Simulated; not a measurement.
# FeBr2, PBE with spin-orbit coupling: a self-consistent calculation at fixed positions

Program: an electronic-structure code (development build), plane waves with its own PAW datasets. The cell is a known structure type with other elements put in, at an estimated volume. It was generated, and needn't be a real material.

## Input

Lengths are in Å, energies in eV and positions fractional. Keys for the starting density, mixing and convergence are left out.

```yaml
crystal:
  lattice:
    - [1.883638, 3.262556, 0.0]
    - [-1.883638, 3.262556, 0.0]
    - [0.0, -2.175034, 6.15252]
  atoms:
    - { symbol: Fe, position: [0.0, 0.0, 0.0] }
    - { symbol: Br, position: [0.25, 0.25, 0.75] }
    - { symbol: Br, position: [0.75, 0.75, 0.25] }
kpoints:
  mp_grid: { grid: [6, 6, 3], shift: [0.5, 0.5, 0.5] }
magnetization:
  noncollinear: true
  spin_orbit: true
scf:
  occupations: { method: fermi_dirac }
hamiltonian:
  pseudopotentials: { kind: paw_fr }
  xc: pbe
basis:
  ecutwfc: 420
```

## Result

- Free energy: -10047.6410 eV per cell, -3349.2137 eV per atom (its zero depends on the PAW datasets)
- Energy extrapolated to zero smearing: -10047.5838 eV per cell
- Valence electrons: 30
- k-points at the start of the run: 33
- Spin: spinor wavefunctions, with every site's spin moment under 0.01 μB

Electrons near each atom are the smooth valence density's integral over a sphere (radii in Å: Fe 1.40, Br 1.40). The spheres may overlap, only waves up to 11 Å⁻¹ are summed, and the values aren't ionic charges.

| Atom | Electrons |
|---|---|
| Fe 1 | 15.17 |
| Br 2 | 6.01 |
| Br 3 | 6.01 |

Long-wave Fourier components of the smooth valence density, as the integral over the cell of the density times exp(-iG·r), in electrons:

| h k l | d, Å | Re | Im |
|---|---|---|---|
| 0 0 1 | 6.152 | 14.5 | 0.00 |
| 0 1 0 | 3.213 | 11.8 | 0.00 |
| 1 1 -1 | 3.213 | 11.8 | 0.00 |
| 1 0 0 | 3.213 | 11.8 | 0.00 |
| 0 0 2 | 3.076 | 5.66 | 0.00 |
| 1 1 0 | 3.076 | 5.64 | 0.00 |
| 0 1 -1 | 3.076 | 5.64 | 0.00 |
| 1 0 -1 | 3.076 | 5.64 | 0.00 |
| 0 1 1 | 2.664 | 14.9 | 0.00 |
| 1 1 -2 | 2.664 | 14.9 | 0.00 |
| 1 0 1 | 2.664 | 14.9 | 0.00 |
| 0 1 -2 | 2.445 | 9.96 | 0.00 |
| 1 1 1 | 2.445 | 9.96 | 0.00 |
| 1 0 -2 | 2.445 | 9.96 | 0.00 |

A later search on this cell and these settings reached a state 460 meV per atom lower, so the state above isn't the ground state.
